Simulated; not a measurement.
# Sn2Li2Mg2Pd2, r2SCAN: a self-consistent calculation at fixed positions

Program: an electronic-structure code (development build), plane waves with its own PAW datasets. The cell is a slab in vacuum. It was generated, and needn't be a real material.

## Input

Lengths are in Å, energies in eV and positions fractional. Keys for the starting density, mixing and convergence are left out.

```yaml
crystal:
  lattice:
    - [4.497749, 0.0, 0.0]
    - [-0.011503, 6.349381, 0.0]
    - [0.0, 0.0, 13.389565]
  atoms:
    - { symbol: Sn, position: [0.263887, 0.257174, 0.068303] }
    - { symbol: Sn, position: [0.723057, 0.75599, 0.250797] }
    - { symbol: Li, position: [0.703504, 0.972693, 0.065273] }
    - { symbol: Li, position: [0.202673, 0.494487, 0.236929] }
    - { symbol: Mg, position: [0.270429, 0.743821, 0.070484] }
    - { symbol: Mg, position: [0.760291, 0.287073, 0.250434] }
    - { symbol: Pd, position: [0.736969, 0.457794, 0.07729] }
    - { symbol: Pd, position: [0.255744, 0.018061, 0.244336] }
kpoints:
  mp_grid: { grid: [4, 3, 1], shift: [0.5, 0.5, 0.0] }
magnetization:
  spin_polarized: false
scf:
  occupations: { method: methfessel_paxton, width: 0.1351 }
  lower_state_search: "off"
hamiltonian:
  pseudopotentials: { kind: paw }
  xc: r2scan
basis:
  ecutwfc: 500
```

## Result

- Free energy: -30312.3002 eV per cell, -3789.0375 eV per atom (its zero depends on the PAW datasets)
- Energy extrapolated to zero smearing: -30312.3010 eV per cell
- Valence electrons: 90
- k-points at the start of the run: 6
- Spin: not polarised

Electrons near each atom are the smooth valence density's integral over a sphere (radii in Å: Sn 1.40, Li 1.40, Mg 1.40, Pd 1.40). The spheres may overlap, only waves up to 11 Å⁻¹ are summed, and the values aren't ionic charges.

| Atom | Electrons |
|---|---|
| Sn 1 | 12.37 |
| Sn 2 | 12.24 |
| Li 3 | 2.70 |
| Li 4 | 2.84 |
| Mg 5 | 8.88 |
| Mg 6 | 8.96 |
| Pd 7 | 17.41 |
| Pd 8 | 17.26 |

Long-wave Fourier components of the smooth valence density, as its integral over the cell times exp(-iG·r), in electrons:

| h k l | d, Å | Re | Im |
|---|---|---|---|
| 0 0 1 | 13.390 | 40.1 | -62.9 |
| 0 0 2 | 6.695 | -15.6 | -33.3 |
| 0 1 0 | 6.349 | -2.13 | -5.56 |
| 0 1 1 | 5.737 | -13.4 | -11.5 |
| 0 1 -1 | 5.737 | -10.3 | -1.12 |
| 0 1 2 | 4.607 | -23.0 | 5.38 |
| 0 1 -2 | 4.607 | -13.2 | -14.9 |
| 1 0 0 | 4.498 | -5.00 | -0.14 |
| 0 0 3 | 4.463 | 5.17 | 0.71 |
| 1 0 1 | 4.264 | -1.80 | 0.00 |
| 1 0 -1 | 4.264 | -4.94 | -5.47 |
| 1 0 2 | 3.733 | -3.23 | -1.20 |
| 1 0 -2 | 3.733 | 0.78 | -6.61 |
| 1 -1 0 | 3.673 | 1.55 | -21.1 |

This state isn't known to be the ground state.
